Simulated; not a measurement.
# Ge2, r2SCAN: a self-consistent calculation at fixed positions

Program: an electronic-structure code (development build), plane waves with its own PAW datasets. The cell is a known structure type with other elements put in, at an estimated volume. It was generated, and needn't be a real material.

## Input

Lengths are in Å, energies in eV and positions fractional. Keys for the starting density, mixing and convergence are left out.

```yaml
crystal:
  lattice:
    - [-0.00457923, 3.63334286, 0.00401808]
    - [3.62309611, -0.00457923, 0.00150741]
    - [1.80807512, 1.81122797, -2.86382497]
  atoms:
    - { symbol: Ge, position: [0.454329, 0.425141, 0.158725] }
    - { symbol: Ge, position: [0.94622, 0.996432, 0.997431] }
kpoints:
  mp_grid: { grid: [6, 6, 6], shift: [0.5, 0.5, 0.5] }
magnetization:
  spin_polarized: false
scf:
  occupations: { method: fermi_dirac }
  lower_state_search: "off"
hamiltonian:
  pseudopotentials: { kind: paw }
  xc: r2scan
basis:
  ecutwfc: 500
```

## Result

- Free energy: -8604.8727 eV per cell, -4302.4364 eV per atom (its zero depends on the PAW datasets)
- Energy extrapolated to zero smearing: -8604.8568 eV per cell
- Valence electrons: 28
- k-points at the start of the run: 108
- Spin: not polarised

Electrons near each atom are the smooth valence density's integral over a sphere (radii in Å: Ge 1.40). The spheres may overlap, only waves up to 11 Å⁻¹ are summed, and the values aren't ionic charges.

| Atom | Electrons |
|---|---|
| Ge 1 | 13.05 |
| Ge 2 | 13.05 |

Long-wave Fourier components of the smooth valence density, as its integral over the cell times exp(-iG·r), in electrons:

| h k l | d, Å | Re | Im |
|---|---|---|---|
| 1 0 0 | 3.072 | -0.15 | 0.48 |
| 1 0 1 | 3.066 | 1.77 | 9.82 |
| 0 1 0 | 3.064 | 1.06 | -4.22 |
| 0 1 1 | 3.062 | 1.32 | 5.31 |
| 0 0 1 | 2.867 | 14.5 | -7.75 |
| 1 -1 0 | 2.569 | 17.0 | 1.12 |
| 1 1 1 | 2.562 | 16.7 | 1.14 |
| 1 -1 -1 | 1.914 | 11.5 | 7.14 |
| 1 1 0 | 1.912 | 11.6 | 7.25 |
| 1 -1 1 | 1.912 | 9.30 | -4.21 |
| 1 1 2 | 1.908 | 8.77 | -3.94 |
| 2 0 1 | 1.817 | 11.3 | 1.52 |
| 0 2 1 | 1.812 | 13.3 | 0.03 |
| 1 0 -1 | 1.693 | 4.09 | -3.95 |

This state isn't known to be the ground state.
